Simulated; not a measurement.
# Pt12Zr12Ge12, r2SCAN: a self-consistent calculation at fixed positions

Program: an electronic-structure code (development build), plane waves with its own PAW datasets. The cell is a slab in vacuum. It was generated, and needn't be a real material.

## Input

Lengths are in Å, energies in eV and positions fractional. Keys for the starting density, mixing and convergence are left out.

```yaml
crystal:
  lattice:
    - [7.512127, 0.0, 0.0]
    - [0.092347, -7.933026, 0.0]
    - [0.0, 0.0, 23.363133]
  atoms:
    - { symbol: Pt, position: [0.053608, 0.988707, 0.11416] }
    - { symbol: Pt, position: [0.070009, 0.710093, 0.265] }
    - { symbol: Pt, position: [0.05794, 0.470945, 0.415603] }
    - { symbol: Pt, position: [0.581865, 0.272547, 0.06701] }
    - { symbol: Pt, position: [0.557969, 0.987995, 0.220496] }
    - { symbol: Pt, position: [0.560414, 0.728477, 0.366822] }
    - { symbol: Pt, position: [0.422464, 0.580333, 0.031772] }
    - { symbol: Pt, position: [0.4325, 0.323181, 0.182395] }
    - { symbol: Pt, position: [0.435239, 0.091216, 0.334892] }
    - { symbol: Pt, position: [0.941534, 0.618137, 0.137999] }
    - { symbol: Pt, position: [0.943668, 0.384468, 0.298652] }
    - { symbol: Pt, position: [0.912168, 0.130379, 0.447662] }
    - { symbol: Zr, position: [0.671825, 0.90049, 0.09187] }
    - { symbol: Zr, position: [0.67109, 0.637095, 0.250814] }
    - { symbol: Zr, position: [0.672323, 0.342349, 0.396194] }
    - { symbol: Zr, position: [0.16729, 0.326721, 0.092142] }
    - { symbol: Zr, position: [0.220687, 0.113294, 0.228394] }
    - { symbol: Zr, position: [0.199545, 0.824579, 0.379149] }
    - { symbol: Zr, position: [0.788985, 0.530099, 0.010549] }
    - { symbol: Zr, position: [0.790816, 0.2237, 0.170234] }
    - { symbol: Zr, position: [0.837999, 0.004844, 0.308007] }
    - { symbol: Zr, position: [0.309915, 0.945944, 0.000945] }
    - { symbol: Zr, position: [0.300512, 0.707496, 0.165265] }
    - { symbol: Zr, position: [0.290077, 0.459609, 0.316027] }
    - { symbol: Ge, position: [0.389446, 0.063952, 0.126731] }
    - { symbol: Ge, position: [0.359368, 0.829383, 0.292756] }
    - { symbol: Ge, position: [0.383401, 0.542784, 0.428693] }
    - { symbol: Ge, position: [0.874862, 0.153925, 0.050526] }
    - { symbol: Ge, position: [0.880288, 0.919306, 0.198868] }
    - { symbol: Ge, position: [0.861451, 0.632228, 0.344949] }
    - { symbol: Ge, position: [0.126944, 0.66728, 0.046673] }
    - { symbol: Ge, position: [0.176444, 0.398816, 0.199805] }
    - { symbol: Ge, position: [0.13386, 0.118668, 0.347301] }
    - { symbol: Ge, position: [0.611805, 0.519057, 0.119082] }
    - { symbol: Ge, position: [0.619613, 0.299248, 0.284173] }
    - { symbol: Ge, position: [0.621805, 0.036175, 0.430798] }
kpoints:
  mp_grid: { grid: [3, 3, 1], shift: [0.5, 0.5, 0.0] }
magnetization:
  spin_polarized: false
scf:
  occupations: { method: fermi_dirac }
  lower_state_search: "off"
hamiltonian:
  pseudopotentials: { kind: paw }
  xc: r2scan
basis:
  ecutwfc: 500
```

## Result

- Free energy: -252425.8735 eV per cell, -7011.8298 eV per atom (its zero depends on the PAW datasets)
- Energy extrapolated to zero smearing: -252425.4623 eV per cell
- Valence electrons: 528
- k-points at the start of the run: 5
- Spin: not polarised

Electrons near each atom are the smooth valence density's integral over a sphere (radii in Å: Pt 1.40, Zr 1.40, Ge 1.40). The spheres may overlap, only waves up to 11 Å⁻¹ are summed, and the values aren't ionic charges.

| Atom | Electrons |
|---|---|
| Pt 1 | 17.21 |
| Pt 2 | 17.19 |
| Pt 3 | 16.95 |
| Pt 4 | 17.23 |
| Pt 5 | 17.26 |
| Pt 6 | 17.19 |
| Pt 7 | 17.04 |
| Pt 8 | 17.72 |
| Pt 9 | 17.37 |
| Pt 10 | 17.00 |
| Pt 11 | 17.20 |
| Pt 12 | 16.91 |
| Zr 13 | 9.95 |
| Zr 14 | 9.95 |
| Zr 15 | 10.02 |
| Zr 16 | 10.00 |
| Zr 17 | 10.30 |
| Zr 18 | 10.21 |
| Zr 19 | 9.78 |
| Zr 20 | 10.01 |
| Zr 21 | 10.01 |
| Zr 22 | 9.72 |
| Zr 23 | 9.90 |
| Zr 24 | 9.99 |
| Ge 25 | 13.48 |
| Ge 26 | 13.80 |
| Ge 27 | 13.11 |
| Ge 28 | 13.30 |
| Ge 29 | 13.45 |
| Ge 30 | 13.56 |
| Ge 31 | 13.22 |
| Ge 32 | 14.12 |
| Ge 33 | 13.49 |
| Ge 34 | 13.42 |
| Ge 35 | 13.34 |
| Ge 36 | 13.01 |

Long-wave Fourier components of the smooth valence density, as its integral over the cell times exp(-iG·r), in electrons:

| h k l | d, Å | Re | Im |
|---|---|---|---|
| 0 0 1 | 23.363 | 46.2 | -359 |
| 0 0 2 | 11.682 | -49.6 | -8.70 |
| 0 1 0 | 7.933 | -6.69 | -15.6 |
| 0 0 3 | 7.788 | 45.6 | -92.6 |
| 0 1 1 | 7.512 | -16.7 | 1.89 |
| 0 1 -1 | 7.512 | 3.38 | 7.08 |
| 1 0 0 | 7.512 | -8.61 | -4.66 |
| 1 0 1 | 7.151 | -16.2 | -3.18 |
| 1 0 -1 | 7.151 | -4.11 | -12.1 |
| 0 1 2 | 6.563 | -28.1 | -10.0 |
| 0 1 -2 | 6.563 | -4.81 | 0.94 |
| 1 0 2 | 6.318 | -1.68 | 10.8 |
| 1 0 -2 | 6.318 | 0.31 | 9.10 |
| 0 0 4 | 5.841 | -40.4 | -30.8 |

This state isn't known to be the ground state.
